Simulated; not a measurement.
# Ti4As4, a composed functional: a self-consistent calculation at fixed positions

Program: an electronic-structure code (development build), plane waves with its own PAW datasets. The cell is a known structure type with other elements put in, at an estimated volume. It was generated, and needn't be a real material.

## Input

Lengths are in Å, energies in eV and positions fractional. Keys for the starting density, mixing and convergence are left out.

```yaml
crystal:
  lattice:
    - [3.630305, 0.0, 0.0]
    - [-1.815152, 3.143939, 0.0]
    - [0.0, 0.0, 12.142352]
  atoms:
    - { symbol: Ti, position: [0.33333, 0.66667, 0.125] }
    - { symbol: Ti, position: [0.66666, 0.33333, 0.625] }
    - { symbol: Ti, position: [0.33333, 0.66667, 0.375] }
    - { symbol: Ti, position: [0.66667, 0.33334, 0.875] }
    - { symbol: As, position: [0.0, 0.0, 0.0] }
    - { symbol: As, position: [0.0, 0.0, 0.5] }
    - { symbol: As, position: [0.66667, 0.33333, 0.25] }
    - { symbol: As, position: [0.33334, 0.66667, 0.75] }
kpoints:
  mp_grid: { grid: [6, 6, 2], shift: [0.0, 0.0, 0.0] }
magnetization:
  spin_polarized: false
scf:
  occupations: { method: fermi_dirac }
  lower_state_search: "off"
hamiltonian:
  pseudopotentials: { kind: paw }
  xc: { exchange: r2scan, correlation: pbesol }
basis:
  ecutwfc: 500
```

## Result

- Free energy: -29521.1720 eV per cell, -3690.1465 eV per atom (its zero depends on the PAW datasets)
- Energy extrapolated to zero smearing: -29521.0884 eV per cell
- Valence electrons: 108
- k-points at the start of the run: 14
- Spin: not polarised

Electrons near each atom are the smooth valence density's integral over a sphere (radii in Å: Ti 1.40, As 1.40). The spheres may overlap, only waves up to 11 Å⁻¹ are summed, and the values aren't ionic charges.

| Atom | Electrons |
|---|---|
| Ti 1 | 10.95 |
| Ti 2 | 10.95 |
| Ti 3 | 10.95 |
| Ti 4 | 10.95 |
| As 5 | 14.49 |
| As 6 | 14.49 |
| As 7 | 14.47 |
| As 8 | 14.47 |

Long-wave Fourier components of the smooth valence density, as its integral over the cell times exp(-iG·r), in electrons:

| h k l | d, Å | Re | Im |
|---|---|---|---|
| 0 0 2 | 6.071 | -0.06 | 0.00 |
| 0 1 0 | 3.144 | -4.63 | 0.00 |
| 1 0 0 | 3.144 | -4.63 | 0.00 |
| 1 -1 0 | 3.144 | -4.63 | 0.00 |
| 0 1 1 | 3.044 | 0.32 | 0.00 |
| 0 1 -1 | 3.044 | -0.32 | 0.00 |
| 1 0 1 | 3.044 | -0.32 | 0.00 |
| 1 0 -1 | 3.044 | 0.32 | 0.00 |
| 1 -1 1 | 3.044 | 0.32 | 0.00 |
| 1 -1 -1 | 3.044 | -0.32 | 0.00 |
| 0 0 4 | 3.036 | 11.7 | 0.00 |
| 0 1 2 | 2.792 | 28.9 | 0.00 |
| 0 1 -2 | 2.792 | 28.9 | 0.00 |
| 1 0 2 | 2.792 | 28.9 | 0.00 |

This state isn't known to be the ground state.
